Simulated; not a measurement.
# Eu2Se2, r2SCAN: a self-consistent calculation at fixed positions

Program: an electronic-structure code (development build), plane waves with its own PAW datasets. The cell is a known structure type with other elements put in, at an estimated volume. It was generated, and needn't be a real material.

## Input

Lengths are in Å, energies in eV and positions fractional. Keys for the starting density, mixing and convergence are left out.

```yaml
crystal:
  lattice:
    - [6.20331319, 3.10165659, 3.10165659]
    - [3.10165659, 6.20331319, 3.10165659]
    - [3.10165659, 3.10165659, 6.20331319]
  atoms:
    - { symbol: Eu, position: [0.0, 0.0, 0.0], spin: 7.0 }
    - { symbol: Eu, position: [0.5, 0.5, 0.5], spin: 7.0 }
    - { symbol: Se, position: [0.25, 0.25, 0.25] }
    - { symbol: Se, position: [0.75, 0.75, 0.75] }
kpoints:
  mp_grid: { grid: [5, 5, 5], shift: [0.5, 0.5, 0.5] }
magnetization:
  spin_polarized: true
scf:
  occupations: { method: gaussian, width: 0.0161 }
hamiltonian:
  pseudopotentials: { kind: paw }
  xc: r2scan
basis:
  ecutwfc: 500
```

## Result

- Free energy: -28525.9973 eV per cell, -7131.4993 eV per atom (its zero depends on the PAW datasets)
- Energy extrapolated to zero smearing: -28525.9973 eV per cell
- Valence electrons: 66
- k-points at the start of the run: 19
- Spin: collinear
- Total spin moment of the cell: about 14.0 μB

Electrons near each atom are the smooth valence density's integral over a sphere (radii in Å: Eu 1.40, Se 1.40). The spheres may overlap, only waves up to 11 Å⁻¹ are summed, and the values aren't ionic charges. The spin moments are the program's own, from other spheres that don't overlap.

| Atom | Electrons | Spin moment, μB |
|---|---|---|
| Eu 1 | 14.80 | 6.86 |
| Eu 2 | 14.80 | 6.86 |
| Se 3 | 15.15 | -0.07 |
| Se 4 | 15.15 | -0.07 |

Long-wave Fourier components of the smooth valence density, as its integral over the cell times exp(-iG·r), in electrons:

| h k l | d, Å | Re | Im |
|---|---|---|---|
| 0 1 1 | 3.582 | -2.00 | 0.00 |
| 1 1 0 | 3.582 | -2.00 | 0.00 |
| 1 0 1 | 3.582 | -2.00 | 0.00 |
| 2 2 2 | 3.582 | -2.00 | 0.00 |
| 2 1 1 | 3.102 | 42.5 | 0.00 |
| 1 1 2 | 3.102 | 42.5 | 0.00 |
| 1 2 1 | 3.102 | 42.5 | 0.00 |
| 1 0 -1 | 2.193 | 30.8 | 0.00 |
| 1 -1 0 | 2.193 | 30.8 | 0.00 |
| 0 1 -1 | 2.193 | 30.8 | 0.00 |
| 3 2 3 | 2.193 | 30.8 | 0.00 |
| 3 3 2 | 2.193 | 30.8 | 0.00 |
| 2 3 3 | 2.193 | 30.8 | 0.00 |
| 2 0 0 | 1.870 | -3.50 | 0.00 |

This state isn't known to be the ground state.
